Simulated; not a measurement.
# Cd4As6Br2, PBEsol: a self-consistent calculation at fixed positions

Program: an electronic-structure code (development build), plane waves with its own PAW datasets. The cell is a crystal's, with a point defect. It was generated, and needn't be a real material.

## Input

Lengths are in Å, energies in eV and positions fractional. Keys for the starting density, mixing and convergence are left out.

```yaml
crystal:
  lattice:
    - [4.09389, 4.773047, 0.056423]
    - [3.974605, -4.667987, 0.021052]
    - [1.450707, -0.009604, -7.780507]
  atoms:
    - { symbol: Cd, position: [0.168066, 0.876868, 0.018834] }
    - { symbol: As, position: [0.84005, 0.159883, 0.500195] }
    - { symbol: Cd, position: [0.625346, 0.360673, 0.910032] }
    - { symbol: Cd, position: [0.373078, 0.648761, 0.431723] }
    - { symbol: As, position: [0.162155, 0.079961, 0.697242] }
    - { symbol: As, position: [0.064624, 0.154916, 0.188617] }
    - { symbol: As, position: [0.035596, 0.454662, 0.968851] }
    - { symbol: Cd, position: [0.467219, 0.044486, 0.482411] }
    - { symbol: As, position: [0.415697, 0.295821, 0.241093] }
    - { symbol: As, position: [0.29438, 0.427298, 0.75834] }
    - { symbol: Br, position: [0.607141, 0.871251, 0.972748] }
    - { symbol: Br, position: [0.896022, 0.641565, 0.456126] }
kpoints:
  mp_grid: { grid: [3, 3, 3], shift: [0.5, 0.0, 0.0] }
magnetization:
  spin_polarized: false
scf:
  occupations: { method: fermi_dirac }
  lower_state_search: "off"
hamiltonian:
  pseudopotentials: { kind: paw }
  xc: pbesol
basis:
  ecutwfc: 420
```

## Result

- Free energy: -67086.4071 eV per cell, -5590.5339 eV per atom (its zero depends on the PAW datasets)
- Energy extrapolated to zero smearing: -67086.3664 eV per cell
- Valence electrons: 184
- k-points at the start of the run: 14
- Spin: not polarised

Electrons near each atom are the smooth valence density's integral over a sphere (radii in Å: Cd 1.40, As 1.40, Br 1.40). The spheres may overlap, only waves up to 11 Å⁻¹ are summed, and the values aren't ionic charges.

| Atom | Electrons |
|---|---|
| Cd 1 | 18.83 |
| As 2 | 13.85 |
| Cd 3 | 18.72 |
| Cd 4 | 18.74 |
| As 5 | 14.16 |
| As 6 | 14.21 |
| As 7 | 14.26 |
| Cd 8 | 19.20 |
| As 9 | 14.20 |
| As 10 | 14.38 |
| Br 11 | 6.03 |
| Br 12 | 5.96 |

Long-wave Fourier components of the smooth valence density, as the integral over the cell of the density times exp(-iG·r), in electrons:

| h k l | d, Å | Re | Im |
|---|---|---|---|
| 0 0 1 | 7.794 | 0.86 | 0.33 |
| 1 0 0 | 6.159 | -9.57 | -40.4 |
| 0 1 0 | 6.000 | 6.00 | -34.3 |
| 1 0 1 | 5.171 | 23.2 | 0.39 |
| 0 1 1 | 5.101 | -14.0 | -12.6 |
| 1 -1 0 | 4.719 | -1.12 | -5.50 |
| 1 0 -1 | 4.553 | 25.4 | -5.54 |
| 0 1 -1 | 4.470 | -21.7 | 6.45 |
| 1 -1 -1 | 4.050 | 3.11 | -27.6 |
| 1 -1 1 | 4.024 | 10.7 | -27.5 |
| 1 1 0 | 3.972 | 19.9 | -4.46 |
| 0 0 2 | 3.897 | 36.2 | 18.2 |
| 1 1 1 | 3.818 | 5.49 | -4.42 |
| 1 0 2 | 3.506 | -15.0 | -7.57 |

This state isn't known to be the ground state.
